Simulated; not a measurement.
# Sb2Ca3, a composed functional: a self-consistent calculation at fixed positions

Program: an electronic-structure code (development build), plane waves with its own PAW datasets. The cell is a crystal's, with a point defect. It was generated, and needn't be a real material.

## Input

Lengths are in Å, energies in eV and positions fractional. Keys for the starting density, mixing and convergence are left out.

```yaml
crystal:
  lattice:
    - [-0.019709, 4.634718, 0.090961]
    - [4.679959, -0.019709, 0.009695]
    - [2.313184, 2.148566, -7.980701]
  atoms:
    - { symbol: Sb, position: [0.15064, 0.074183, 0.728568] }
    - { symbol: Ca, position: [0.234939, 0.355538, 0.396893] }
    - { symbol: Ca, position: [0.53337, 0.056573, 0.993355] }
    - { symbol: Ca, position: [0.002967, 0.528688, 0.010193] }
    - { symbol: Sb, position: [0.886195, 0.87478, 0.288574] }
kpoints:
  mp_grid: { grid: [4, 4, 3], shift: [0.0, 0.5, 0.0] }
magnetization:
  spin_polarized: false
scf:
  occupations: { method: fermi_dirac }
  lower_state_search: "off"
hamiltonian:
  pseudopotentials: { kind: paw }
  xc:
    exchange: { pbe: { weight: 1.0, kappa: 0.96, mu: 0.2149 } }
    correlation: lda
basis:
  ecutwfc: 420
```

## Result

- Free energy: -18599.7574 eV per cell, -3719.9515 eV per atom (its zero depends on the PAW datasets)
- Energy extrapolated to zero smearing: -18599.6963 eV per cell
- Valence electrons: 60
- k-points at the start of the run: 24
- Spin: not polarised

Electrons near each atom are the smooth valence density's integral over a sphere (radii in Å: Sb 1.40, Ca 1.40). The spheres may overlap, only waves up to 11 Å⁻¹ are summed, and the values aren't ionic charges.

| Atom | Electrons |
|---|---|
| Sb 1 | 13.26 |
| Ca 2 | 8.50 |
| Ca 3 | 8.50 |
| Ca 4 | 8.54 |
| Sb 5 | 13.25 |

Long-wave Fourier components of the smooth valence density, as its integral over the cell times exp(-iG·r), in electrons:

| h k l | d, Å | Re | Im |
|---|---|---|---|
| 0 0 1 | 8.026 | 5.49 | -5.25 |
| 0 1 0 | 4.498 | 14.0 | -3.85 |
| 1 0 0 | 4.498 | 16.7 | -7.71 |
| 0 1 1 | 4.487 | 9.92 | 7.86 |
| 1 0 1 | 4.404 | 8.97 | 3.50 |
| 0 0 2 | 4.013 | -4.96 | 8.39 |
| 1 0 -1 | 3.572 | -13.7 | 8.43 |
| 0 1 -1 | 3.530 | -8.58 | -3.18 |
| 0 1 2 | 3.515 | -15.7 | -5.90 |
| 1 0 2 | 3.436 | -11.2 | 2.73 |
| 1 -1 0 | 3.306 | 10.7 | -2.82 |
| 1 1 1 | 3.278 | 13.4 | 4.87 |
| 1 -1 -1 | 3.084 | -23.9 | -1.01 |
| 1 1 0 | 3.068 | -13.3 | 7.35 |

This state isn't known to be the ground state.
